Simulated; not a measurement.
# Pd4Nb2In2, PBE: a self-consistent calculation at fixed positions

Program: an electronic-structure code (development build), plane waves with its own PAW datasets. The cell is a known structure type with other elements put in, then strained and with its atoms displaced. It was generated, and needn't be a real material.

## Input

Lengths are in Å, energies in eV and positions fractional. Keys for the starting density, mixing and convergence are left out.

```yaml
crystal:
  lattice:
    - [2.209608, 3.800997, -0.030942]
    - [-2.168141, 3.777055, -0.006809]
    - [-0.047969, -0.043323, 8.811212]
  atoms:
    - { symbol: Pd, position: [0.344525, 0.340535, 0.575813] }
    - { symbol: Pd, position: [0.671939, 0.660616, 0.071653] }
    - { symbol: Pd, position: [0.328376, 0.32489, 0.92758] }
    - { symbol: Pd, position: [0.66324, 0.673099, 0.414055] }
    - { symbol: Nb, position: [0.318433, 0.329076, 0.249947] }
    - { symbol: Nb, position: [0.65604, 0.668736, 0.751863] }
    - { symbol: In, position: [0.007251, 0.992169, 0.000214] }
    - { symbol: In, position: [0.997737, 0.003729, 0.497532] }
kpoints:
  mp_grid: { grid: [5, 5, 2], shift: [0.0, 0.5, 0.5] }
magnetization:
  spin_polarized: false
scf:
  occupations: { method: fermi_dirac }
  lower_state_search: "off"
hamiltonian:
  pseudopotentials: { kind: paw }
  xc: pbe
basis:
  ecutwfc: 420
```

## Result

- Free energy: -48192.5128 eV per cell, -6024.0641 eV per atom (its zero depends on the PAW datasets)
- Energy extrapolated to zero smearing: -48192.4050 eV per cell
- Valence electrons: 124
- k-points at the start of the run: 25
- Spin: not polarised

Electrons near each atom are the smooth valence density's integral over a sphere (radii in Å: Pd 1.40, Nb 1.40, In 1.40). The spheres may overlap, only waves up to 11 Å⁻¹ are summed, and the values aren't ionic charges.

| Atom | Electrons |
|---|---|
| Pd 1 | 17.46 |
| Pd 2 | 17.52 |
| Pd 3 | 17.51 |
| Pd 4 | 17.46 |
| Nb 5 | 11.01 |
| Nb 6 | 10.98 |
| In 7 | 11.82 |
| In 8 | 11.78 |

Long-wave Fourier components of the smooth valence density, as its integral over the cell times exp(-iG·r), in electrons:

| h k l | d, Å | Re | Im |
|---|---|---|---|
| 0 0 1 | 8.810 | 1.03 | -1.08 |
| 0 0 2 | 4.405 | 34.3 | 1.56 |
| 1 0 0 | 3.808 | -17.6 | -0.57 |
| 1 1 0 | 3.789 | -17.7 | -0.62 |
| 0 1 0 | 3.773 | -17.0 | 0.15 |
| 1 0 -1 | 3.514 | -5.94 | 0.80 |
| 1 1 -1 | 3.493 | 5.41 | -3.26 |
| 1 0 1 | 3.478 | 8.24 | -1.51 |
| 0 1 1 | 3.474 | 6.95 | 0.14 |
| 1 1 1 | 3.468 | -9.75 | 0.04 |
| 0 1 -1 | 3.462 | -7.31 | -0.02 |
| 0 0 3 | 2.937 | 3.57 | -0.43 |
| 1 0 -2 | 2.902 | 8.48 | -0.58 |
| 1 1 -2 | 2.886 | 6.43 | 3.66 |

This state isn't known to be the ground state.
